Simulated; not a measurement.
# In2I4Si4, r2SCAN: a self-consistent calculation at fixed positions

Program: an electronic-structure code (development build), plane waves with its own PAW datasets. The cell is a known structure type with other elements put in, at an estimated volume. It was generated, and needn't be a real material.

## Input

Lengths are in Å, energies in eV and positions fractional. Keys for the starting density, mixing and convergence are left out.

```yaml
crystal:
  lattice:
    - [7.993766, 0.0, 0.0]
    - [0.0, 7.993766, 0.0]
    - [0.0, 0.0, 4.630529]
  atoms:
    - { symbol: In, position: [0.0, 0.0, 0.0] }
    - { symbol: In, position: [0.5, 0.5, 0.0] }
    - { symbol: I, position: [0.17965, 0.67965, 0.5] }
    - { symbol: I, position: [0.32035, 0.17965, 0.5] }
    - { symbol: I, position: [0.82035, 0.32035, 0.5] }
    - { symbol: I, position: [0.67965, 0.82035, 0.5] }
    - { symbol: Si, position: [0.38192, 0.88192, 0.0] }
    - { symbol: Si, position: [0.11808, 0.38192, 0.0] }
    - { symbol: Si, position: [0.61808, 0.11808, 0.0] }
    - { symbol: Si, position: [0.88192, 0.61808, 0.0] }
kpoints:
  mp_grid: { grid: [3, 3, 4], shift: [0.5, 0.5, 0.5] }
magnetization:
  spin_polarized: false
scf:
  occupations: { method: fermi_dirac }
  lower_state_search: "off"
hamiltonian:
  pseudopotentials: { kind: paw }
  xc: r2scan
basis:
  ecutwfc: 500
```

## Result

- Free energy: -43886.9389 eV per cell, -4388.6939 eV per atom (its zero depends on the PAW datasets)
- Energy extrapolated to zero smearing: -43886.8482 eV per cell
- Valence electrons: 110
- k-points at the start of the run: 6
- Spin: not polarised

Electrons near each atom are the smooth valence density's integral over a sphere (radii in Å: In 1.40, I 1.40, Si 1.40). The spheres may overlap, only waves up to 11 Å⁻¹ are summed, and the values aren't ionic charges.

| Atom | Electrons |
|---|---|
| In 1 | 11.25 |
| In 2 | 11.25 |
| I 3 | 15.04 |
| I 4 | 15.04 |
| I 5 | 15.04 |
| I 6 | 15.04 |
| Si 7 | 2.74 |
| Si 8 | 2.74 |
| Si 9 | 2.74 |
| Si 10 | 2.74 |

Long-wave Fourier components of the smooth valence density, as its integral over the cell times exp(-iG·r), in electrons:

| h k l | d, Å | Re | Im |
|---|---|---|---|
| 1 1 0 | 5.652 | 5.15 | 0.00 |
| 1 -1 0 | 5.652 | 5.15 | 0.00 |
| 0 0 1 | 4.630 | -24.2 | 0.00 |
| 0 2 0 | 3.997 | -12.4 | 0.00 |
| 2 0 0 | 3.997 | -12.4 | 0.00 |
| 1 1 1 | 3.582 | 22.5 | 0.00 |
| 1 1 -1 | 3.582 | 22.5 | 0.00 |
| 1 -1 1 | 3.582 | 22.5 | 0.00 |
| 1 -1 -1 | 3.582 | 22.5 | 0.00 |
| 1 2 0 | 3.575 | -28.4 | 0.00 |
| 1 -2 0 | 3.575 | 28.4 | 0.00 |
| 2 1 0 | 3.575 | 28.4 | 0.00 |
| 2 -1 0 | 3.575 | -28.4 | 0.00 |
| 0 2 1 | 3.026 | 41.4 | 0.00 |

This state isn't known to be the ground state.
